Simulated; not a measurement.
# Ho2In2Ag4, r2SCAN: a self-consistent calculation at fixed positions

Program: an electronic-structure code (development build), plane waves with its own PAW datasets. The cell matches entry 1509820 of the Crystallography Open Database, at 1.034 times its volume per atom.

## Input

Lengths are in Å, energies in eV and positions fractional. Keys for the starting density, mixing and convergence are left out.

```yaml
crystal:
  lattice:
    - [3.48468276, 6.96936552, 3.48468276]
    - [3.48468276, 0.0, 3.48468276]
    - [-3.48468276, 0.0, 3.48468276]
  atoms:
    - { symbol: Ho, position: [0.0, 0.0, 0.0], spin: 4.0 }
    - { symbol: Ho, position: [0.5, 0.0, 0.5], spin: 4.0 }
    - { symbol: In, position: [0.0, 0.5, 0.5], spin: 0.0 }
    - { symbol: In, position: [0.5, 0.5, 0.0], spin: 0.0 }
    - { symbol: Ag, position: [0.25, 0.25, 0.0], spin: 0.0 }
    - { symbol: Ag, position: [0.75, 0.25, 0.5], spin: 0.0 }
    - { symbol: Ag, position: [0.25, 0.75, 0.5], spin: 0.0 }
    - { symbol: Ag, position: [0.75, 0.75, 0.0], spin: 0.0 }
kpoints:
  mp_grid: { grid: [3, 5, 4], shift: [0.5, 0.0, 0.0] }
magnetization:
  spin_polarized: true
scf:
  occupations: { method: cold, width: 0.0232 }
hamiltonian:
  pseudopotentials: { kind: paw }
  xc: r2scan
basis:
  ecutwfc: 500
```

## Result

- Free energy: -64306.4527 eV per cell, -8038.3066 eV per atom (its zero depends on the PAW datasets)
- Energy extrapolated to zero smearing: -64306.4528 eV per cell
- Valence electrons: 144
- k-points at the start of the run: 31 (the crystal's symmetry wasn't imposed)
- Spin: collinear
- Total spin moment of the cell: about 7.8 μB

Electrons near each atom are the smooth valence density's integral over a sphere (radii in Å: Ho 1.40, In 1.40, Ag 1.40). The spheres may overlap, only waves up to 11 Å⁻¹ are summed, and the values aren't ionic charges. The spin moments are the program's own, from other spheres that don't overlap.

| Atom | Electrons | Spin moment, μB |
|---|---|---|
| Ho 1 | 18.81 | 3.82 |
| Ho 2 | 18.81 | 3.82 |
| In 3 | 11.48 | -0.01 |
| In 4 | 11.48 | -0.01 |
| Ag 5 | 18.14 | 0.00 |
| Ag 6 | 18.14 | 0.00 |
| Ag 7 | 18.14 | 0.00 |
| Ag 8 | 18.14 | 0.00 |

Long-wave Fourier components of the smooth valence density, as its integral over the cell times exp(-iG·r), in electrons:

| h k l | d, Å | Re | Im |
|---|---|---|---|
| 0 1 0 | 4.024 | 13.0 | 0.00 |
| 1 0 1 | 4.024 | 13.0 | 0.00 |
| 1 0 -1 | 4.024 | 13.0 | 0.00 |
| 2 1 0 | 4.024 | 13.0 | 0.00 |
| 1 1 -1 | 3.485 | -9.21 | 0.00 |
| 1 1 1 | 3.485 | -9.21 | 0.00 |
| 2 0 0 | 3.485 | -9.20 | 0.00 |
| 1 -1 1 | 2.464 | 78.0 | 0.00 |
| 2 2 0 | 2.464 | 78.0 | 0.00 |
| 3 1 1 | 2.464 | 78.0 | 0.00 |
| 3 1 -1 | 2.464 | 78.0 | 0.00 |
| 0 0 2 | 2.464 | 78.0 | 0.00 |
| 1 -1 -1 | 2.464 | 78.0 | 0.00 |
| 1 2 -1 | 2.101 | 9.64 | 0.00 |

This state isn't known to be the ground state. An open f shell has many self-consistent states, and a run often ends in a higher one.
